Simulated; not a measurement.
# Al8Cl8O8, a composed functional: a self-consistent calculation at fixed positions

Program: an electronic-structure code (development build), plane waves with its own PAW datasets. The cell is a crystal's, with a point defect. It was generated, and needn't be a real material. It carries a charge of -1 e.

## Input

Lengths are in Å, energies in eV and positions fractional. Keys for the starting density, mixing and convergence are left out.

```yaml
crystal:
  lattice:
    - [7.299289, -0.10481, -0.099177]
    - [-0.104521, 6.987154, -0.009112]
    - [3.544577, -0.062085, 7.594211]
  atoms:
    - { symbol: Al, position: [0.46498, 0.244242, 0.072555] }
    - { symbol: Al, position: [0.465524, 0.757841, 0.068267] }
    - { symbol: Cl, position: [0.969975, 0.250473, 0.063807] }
    - { symbol: Al, position: [0.968451, 0.754321, 0.067982] }
    - { symbol: Al, position: [0.288601, 0.004678, 0.930385] }
    - { symbol: Al, position: [0.290127, 0.506399, 0.933844] }
    - { symbol: Al, position: [0.789866, 0.002416, 0.927509] }
    - { symbol: Al, position: [0.782299, 0.500536, 0.930023] }
    - { symbol: O, position: [0.041288, 0.004366, 0.932067] }
    - { symbol: O, position: [0.034737, 0.500245, 0.938466] }
    - { symbol: O, position: [0.535628, 0.998692, 0.936999] }
    - { symbol: O, position: [0.529335, 0.493072, 0.936221] }
    - { symbol: O, position: [0.219516, 0.247208, 0.06948] }
    - { symbol: O, position: [0.21826, 0.740825, 0.055549] }
    - { symbol: O, position: [0.725023, 0.255299, 0.062973] }
    - { symbol: O, position: [0.719105, 0.755093, 0.066985] }
    - { symbol: Al, position: [0.345425, 0.996877, 0.305473] }
    - { symbol: Cl, position: [0.348404, 0.503731, 0.302641] }
    - { symbol: Cl, position: [0.848499, 0.994671, 0.295278] }
    - { symbol: Cl, position: [0.853152, 0.493045, 0.299454] }
    - { symbol: Cl, position: [0.390516, 0.249543, 0.707306] }
    - { symbol: Cl, position: [0.404412, 0.754103, 0.702308] }
    - { symbol: Cl, position: [0.89838, 0.253289, 0.706444] }
    - { symbol: Cl, position: [0.899083, 0.753638, 0.70204] }
kpoints:
  mp_grid: { grid: [3, 3, 3], shift: [0.0, 0.0, 0.0] }
magnetization:
  spin_polarized: false
scf:
  occupations: { method: tetrahedron }
  lower_state_search: "off"
hamiltonian:
  pseudopotentials: { kind: paw }
  xc: { exchange: { rpw86: 0.78, rpbe: 0.22 }, correlation: pbesol }
total_charge: -1
basis:
  ecutwfc: 420
```

## Result

- Free energy: -17746.7729 eV per cell, -739.4489 eV per atom (its zero depends on the PAW datasets)
- Valence electrons: 129
- k-points at the start of the run: 14
- Spin: not polarised

Electrons near each atom are the smooth valence density's integral over a sphere (radii in Å: Al 1.40, Cl 1.28, O 0.95). The spheres may overlap, only waves up to 11 Å⁻¹ are summed, and the values aren't ionic charges.

| Atom | Electrons |
|---|---|
| Al 1 | 3.37 |
| Al 2 | 3.29 |
| Cl 3 | 6.87 |
| Al 4 | 3.38 |
| Al 5 | 3.33 |
| Al 6 | 3.49 |
| Al 7 | 3.18 |
| Al 8 | 3.13 |
| O 9 | 5.89 |
| O 10 | 5.87 |
| O 11 | 5.91 |
| O 12 | 5.91 |
| O 13 | 5.85 |
| O 14 | 5.93 |
| O 15 | 5.86 |
| O 16 | 5.88 |
| Al 17 | 1.92 |
| Cl 18 | 6.26 |
| Cl 19 | 6.28 |
| Cl 20 | 6.26 |
| Cl 21 | 6.29 |
| Cl 22 | 6.28 |
| Cl 23 | 6.29 |
| Cl 24 | 6.27 |

Long-wave Fourier components of the smooth valence density, as the integral over the cell of the density times exp(-iG·r), in electrons:

| h k l | d, Å | Re | Im |
|---|---|---|---|
| 0 0 1 | 7.642 | 48.1 | 2.46 |
| 0 1 0 | 6.985 | -4.04 | -4.17 |
| 1 0 0 | 6.655 | 6.62 | 3.44 |
| 1 0 1 | 6.514 | 6.83 | -4.43 |
| 0 1 -1 | 5.164 | 2.81 | -8.22 |
| 0 1 1 | 5.147 | -0.07 | 0.13 |
| 1 -1 0 | 4.880 | 1.40 | 7.57 |
| 1 -1 1 | 4.831 | 2.98 | 0.88 |
| 1 1 0 | 4.758 | 2.37 | -0.81 |
| 1 1 1 | 4.700 | 2.04 | -6.10 |
| 1 0 -1 | 4.231 | -0.66 | 2.53 |
| 1 0 2 | 4.124 | 0.06 | -3.52 |
| 0 0 2 | 3.821 | 6.91 | -3.65 |
| 2 0 1 | 3.647 | 0.74 | -0.06 |

This state isn't known to be the ground state.
